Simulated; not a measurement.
# Au3Ga3Mg3, a composed functional: a self-consistent calculation at fixed positions

Program: an electronic-structure code (development build), plane waves with its own PAW datasets. The cell is strained, with displaced atoms. It was generated, and needn't be a real material.

## Input

Lengths are in Å, energies in eV and positions fractional. Keys for the starting density, mixing and convergence are left out.

```yaml
crystal:
  lattice:
    - [7.57321, -0.081217, -0.278213]
    - [-3.856941, 6.531786, 0.226081]
    - [-0.12739, 0.045985, 3.390856]
  atoms:
    - { symbol: Au, position: [0.992753, 0.992512, 0.011385] }
    - { symbol: Au, position: [0.332633, 0.672796, 0.507536] }
    - { symbol: Au, position: [0.66732, 0.333068, 0.51435] }
    - { symbol: Ga, position: [0.27694, 0.992711, 0.491051] }
    - { symbol: Ga, position: [0.722209, 0.717386, 0.498357] }
    - { symbol: Ga, position: [0.992886, 0.276902, 0.498483] }
    - { symbol: Mg, position: [0.615295, 0.996309, 0.988699] }
    - { symbol: Mg, position: [0.390279, 0.383644, 0.998555] }
    - { symbol: Mg, position: [0.998652, 0.616224, 0.004072] }
kpoints:
  mp_grid: { grid: [3, 3, 5], shift: [0.0, 0.5, 0.0] }
magnetization:
  spin_polarized: false
scf:
  occupations: { method: fermi_dirac }
  lower_state_search: "off"
hamiltonian:
  pseudopotentials: { kind: paw }
  xc:
    exchange: { pbe: { weight: 1.0, kappa: 0.577, mu: 0.1014 } }
    correlation: pbesol
basis:
  ecutwfc: 420
```

## Result

- Free energy: -55822.0881 eV per cell, -6202.4542 eV per atom (its zero depends on the PAW datasets)
- Energy extrapolated to zero smearing: -55822.0417 eV per cell
- Valence electrons: 126
- k-points at the start of the run: 23
- Spin: not polarised

Electrons near each atom are the smooth valence density's integral over a sphere (radii in Å: Au 1.40, Ga 1.40, Mg 1.40). The spheres may overlap, only waves up to 11 Å⁻¹ are summed, and the values aren't ionic charges.

| Atom | Electrons |
|---|---|
| Au 1 | 17.97 |
| Au 2 | 17.89 |
| Au 3 | 17.90 |
| Ga 4 | 12.01 |
| Ga 5 | 12.01 |
| Ga 6 | 11.96 |
| Mg 7 | 8.96 |
| Mg 8 | 8.89 |
| Mg 9 | 8.95 |

Long-wave Fourier components of the smooth valence density, as its integral over the cell times exp(-iG·r), in electrons:

| h k l | d, Å | Re | Im |
|---|---|---|---|
| 1 -1 0 | 6.588 | 1.78 | -1.03 |
| 0 1 0 | 6.488 | 3.56 | 1.77 |
| 1 0 0 | 6.474 | 3.15 | 1.61 |
| 1 -2 0 | 3.787 | 16.8 | -4.50 |
| 2 -1 0 | 3.778 | 17.0 | 7.05 |
| 1 1 0 | 3.722 | 18.8 | -5.22 |
| 0 0 1 | 3.383 | -19.5 | 0.53 |
| 2 -2 0 | 3.294 | 1.81 | -1.65 |
| 0 2 0 | 3.244 | -0.20 | 2.24 |
| 2 0 0 | 3.237 | 0.96 | 1.91 |
| 1 -1 -1 | 3.109 | 16.3 | 2.06 |
| 1 0 -1 | 3.062 | 15.1 | 2.68 |
| 0 1 1 | 3.032 | 14.6 | -1.40 |
| 0 1 -1 | 2.969 | 12.9 | 1.60 |

This state isn't known to be the ground state.
